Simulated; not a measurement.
# K2OS2, r2SCAN: a self-consistent calculation at fixed positions

Program: an electronic-structure code (development build), plane waves with its own PAW datasets. The cell is a known structure type with other elements put in, at an estimated volume. It was generated, and needn't be a real material.

## Input

Lengths are in Å, energies in eV and positions fractional. Keys for the starting density, mixing and convergence are left out.

```yaml
crystal:
  lattice:
    - [0.0, 0.0, 3.50135]
    - [4.56931, -3.452584, 1.750675]
    - [4.56931, 3.452584, -1.750675]
  atoms:
    - { symbol: K, position: [0.5, 0.692, 0.692] }
    - { symbol: K, position: [0.5, 0.308, 0.308] }
    - { symbol: O, position: [0.0, 0.0, 0.0] }
    - { symbol: S, position: [0.716, 0.784, 0.216] }
    - { symbol: S, position: [0.284, 0.216, 0.784] }
kpoints:
  mp_grid: { grid: [6, 3, 3], shift: [0.0, 0.0, 0.0] }
magnetization:
  spin_polarized: false
scf:
  occupations: { method: fermi_dirac }
  lower_state_search: "off"
hamiltonian:
  pseudopotentials: { kind: paw }
  xc: r2scan
basis:
  ecutwfc: 500
```

## Result

- Free energy: -5464.2647 eV per cell, -1092.8529 eV per atom (its zero depends on the PAW datasets)
- Energy extrapolated to zero smearing: -5464.2576 eV per cell
- Valence electrons: 36
- k-points at the start of the run: 20
- Spin: not polarised

Electrons near each atom are the smooth valence density's integral over a sphere (radii in Å: K 1.40, O 0.95, S 1.32). The spheres may overlap, only waves up to 11 Å⁻¹ are summed, and the values aren't ionic charges.

| Atom | Electrons |
|---|---|
| K 1 | 7.87 |
| K 2 | 7.87 |
| O 3 | 5.29 |
| S 4 | 5.11 |
| S 5 | 5.11 |

Long-wave Fourier components of the smooth valence density, as its integral over the cell times exp(-iG·r), in electrons:

| h k l | d, Å | Re | Im |
|---|---|---|---|
| 0 0 1 | 5.509 | 2.32 | 0.00 |
| 0 1 0 | 5.509 | 2.32 | 0.00 |
| 0 1 1 | 4.569 | 3.78 | 0.00 |
| 0 1 -1 | 3.453 | 10.0 | 0.00 |
| 1 0 -1 | 3.270 | 2.36 | 0.00 |
| 1 1 0 | 3.270 | 2.36 | 0.00 |
| 1 0 0 | 3.123 | -7.09 | 0.00 |
| 1 1 -1 | 3.123 | -7.09 | 0.00 |
| 0 1 2 | 2.787 | 13.2 | 0.00 |
| 0 2 1 | 2.787 | 13.2 | 0.00 |
| 0 0 2 | 2.755 | -6.86 | 0.00 |
| 0 2 0 | 2.755 | -6.86 | 0.00 |
| 1 0 -2 | 2.578 | 9.61 | 0.00 |
| 1 1 1 | 2.578 | 9.61 | 0.00 |

This state isn't known to be the ground state.
